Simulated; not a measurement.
# Ga2Ti, r2SCAN: a self-consistent calculation at fixed positions

Program: an electronic-structure code (development build), plane waves with its own PAW datasets. The cell is a known structure type with other elements put in, at an estimated volume. It was generated, and needn't be a real material.

## Input

Lengths are in Å, energies in eV and positions fractional. Keys for the starting density, mixing and convergence are left out.

```yaml
crystal:
  lattice:
    - [2.22098, 3.846845, 0.0]
    - [-2.22098, 3.846845, 0.0]
    - [0.0, 0.0, 2.622573]
  atoms:
    - { symbol: Ga, position: [0.3333, 0.3334, 0.5] }
    - { symbol: Ga, position: [0.6666, 0.6667, 0.5] }
    - { symbol: Ti, position: [0.0, 0.0, 0.0] }
kpoints:
  mp_grid: { grid: [5, 5, 7], shift: [0.0, 0.0, 0.0] }
magnetization:
  spin_polarized: false
scf:
  occupations: { method: cold, width: 0.081 }
  lower_state_search: "off"
hamiltonian:
  pseudopotentials: { kind: paw }
  xc: r2scan
basis:
  ecutwfc: 500
```

## Result

- Free energy: -10085.6134 eV per cell, -3361.8711 eV per atom (its zero depends on the PAW datasets)
- Energy extrapolated to zero smearing: -10085.6135 eV per cell
- Valence electrons: 38
- k-points at the start of the run: 36
- Spin: not polarised

Electrons near each atom are the smooth valence density's integral over a sphere (radii in Å: Ga 1.40, Ti 1.40). The spheres may overlap, only waves up to 11 Å⁻¹ are summed, and the values aren't ionic charges.

| Atom | Electrons |
|---|---|
| Ga 1 | 12.38 |
| Ga 2 | 12.38 |
| Ti 3 | 10.97 |

Long-wave Fourier components of the smooth valence density, as its integral over the cell times exp(-iG·r), in electrons:

| h k l | d, Å | Re | Im |
|---|---|---|---|
| 1 0 0 | 3.847 | -1.57 | 0.00 |
| 0 1 0 | 3.847 | -1.57 | 0.00 |
| 1 1 0 | 3.847 | -1.57 | 0.00 |
| 0 0 1 | 2.623 | -10.5 | 0.00 |
| 1 -1 0 | 2.221 | 20.5 | 0.01 |
| 2 1 0 | 2.221 | 20.5 | 0.00 |
| 1 2 0 | 2.221 | 20.5 | 0.00 |
| 0 1 1 | 2.167 | 12.5 | 0.00 |
| 0 1 -1 | 2.167 | 12.5 | 0.00 |
| 1 0 1 | 2.167 | 12.5 | 0.00 |
| 1 0 -1 | 2.167 | 12.5 | 0.00 |
| 1 1 1 | 2.167 | 12.5 | 0.00 |
| 1 1 -1 | 2.167 | 12.5 | 0.00 |
| 2 0 0 | 1.923 | -2.04 | 0.00 |

This state isn't known to be the ground state.
